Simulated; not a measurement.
# Pd2H8Rb4, r2SCAN: a self-consistent calculation at fixed positions

Program: an electronic-structure code (development build), plane waves with its own PAW datasets. The cell is strained, with displaced atoms. It was generated, and needn't be a real material.

## Input

Lengths are in Å, energies in eV and positions fractional. Keys for the starting density, mixing and convergence are left out.

```yaml
crystal:
  lattice:
    - [5.55112, -0.037499, 0.024586]
    - [-0.037499, 6.170844, -0.061155]
    - [0.035843, -0.089156, 8.338526]
  atoms:
    - { symbol: Pd, position: [0.014888, 0.027971, 0.012452] }
    - { symbol: Pd, position: [0.499439, 0.488832, 0.47808] }
    - { symbol: H, position: [0.214419, 0.225078, 0.027618] }
    - { symbol: H, position: [0.310426, 0.717842, 0.517745] }
    - { symbol: H, position: [0.777423, 0.786564, 0.97692] }
    - { symbol: H, position: [0.721976, 0.329347, 0.5052] }
    - { symbol: H, position: [0.998816, 0.974042, 0.168168] }
    - { symbol: H, position: [0.486756, 0.472277, 0.700851] }
    - { symbol: H, position: [0.487519, 0.501268, 0.306141] }
    - { symbol: H, position: [0.009472, 0.968426, 0.821055] }
    - { symbol: Rb, position: [0.964299, 0.529944, 0.257559] }
    - { symbol: Rb, position: [0.046397, 0.510745, 0.751696] }
    - { symbol: Rb, position: [0.556953, 0.001511, 0.265273] }
    - { symbol: Rb, position: [0.489829, 0.01426, 0.750906] }
kpoints:
  mp_grid: { grid: [3, 3, 2], shift: [0.5, 0.5, 0.0] }
magnetization:
  spin_polarized: false
scf:
  occupations: { method: fermi_dirac }
  lower_state_search: "off"
hamiltonian:
  pseudopotentials: { kind: paw }
  xc: r2scan
basis:
  ecutwfc: 500
```

## Result

- Free energy: -27213.0496 eV per cell, -1943.7893 eV per atom (its zero depends on the PAW datasets)
- Energy extrapolated to zero smearing: -27213.0496 eV per cell
- Valence electrons: 80
- k-points at the start of the run: 10
- Spin: not polarised

Electrons near each atom are the smooth valence density's integral over a sphere (radii in Å: Pd 1.40, H 0.66, Rb 1.40). The spheres may overlap, only waves up to 11 Å⁻¹ are summed, and the values aren't ionic charges.

| Atom | Electrons |
|---|---|
| Pd 1 | 17.82 |
| Pd 2 | 17.72 |
| H 3 | 0.67 |
| H 4 | 0.64 |
| H 5 | 0.59 |
| H 6 | 0.70 |
| H 7 | 0.93 |
| H 8 | 0.64 |
| H 9 | 0.82 |
| H 10 | 0.70 |
| Rb 11 | 7.48 |
| Rb 12 | 7.48 |
| Rb 13 | 7.48 |
| Rb 14 | 7.47 |

Long-wave Fourier components of the smooth valence density, as its integral over the cell times exp(-iG·r), in electrons:

| h k l | d, Å | Re | Im |
|---|---|---|---|
| 0 0 1 | 8.337 | -0.62 | -3.42 |
| 0 1 0 | 6.170 | -0.40 | -2.59 |
| 1 0 0 | 5.551 | -0.23 | -0.18 |
| 0 1 -1 | 5.009 | 31.6 | -2.37 |
| 0 1 1 | 4.911 | 32.8 | -0.74 |
| 1 0 1 | 4.639 | 37.6 | -1.28 |
| 1 0 -1 | 4.602 | 26.7 | -1.96 |
| 0 0 2 | 4.168 | 5.60 | 3.22 |
| 1 -1 0 | 4.153 | 10.3 | -0.08 |
| 1 1 0 | 4.101 | 9.29 | 1.31 |
| 1 -1 1 | 3.747 | 3.55 | -1.59 |
| 1 1 -1 | 3.690 | -2.15 | -1.54 |
| 1 -1 -1 | 3.688 | 4.57 | 5.47 |
| 1 1 1 | 3.669 | -3.45 | -6.92 |

This state isn't known to be the ground state.
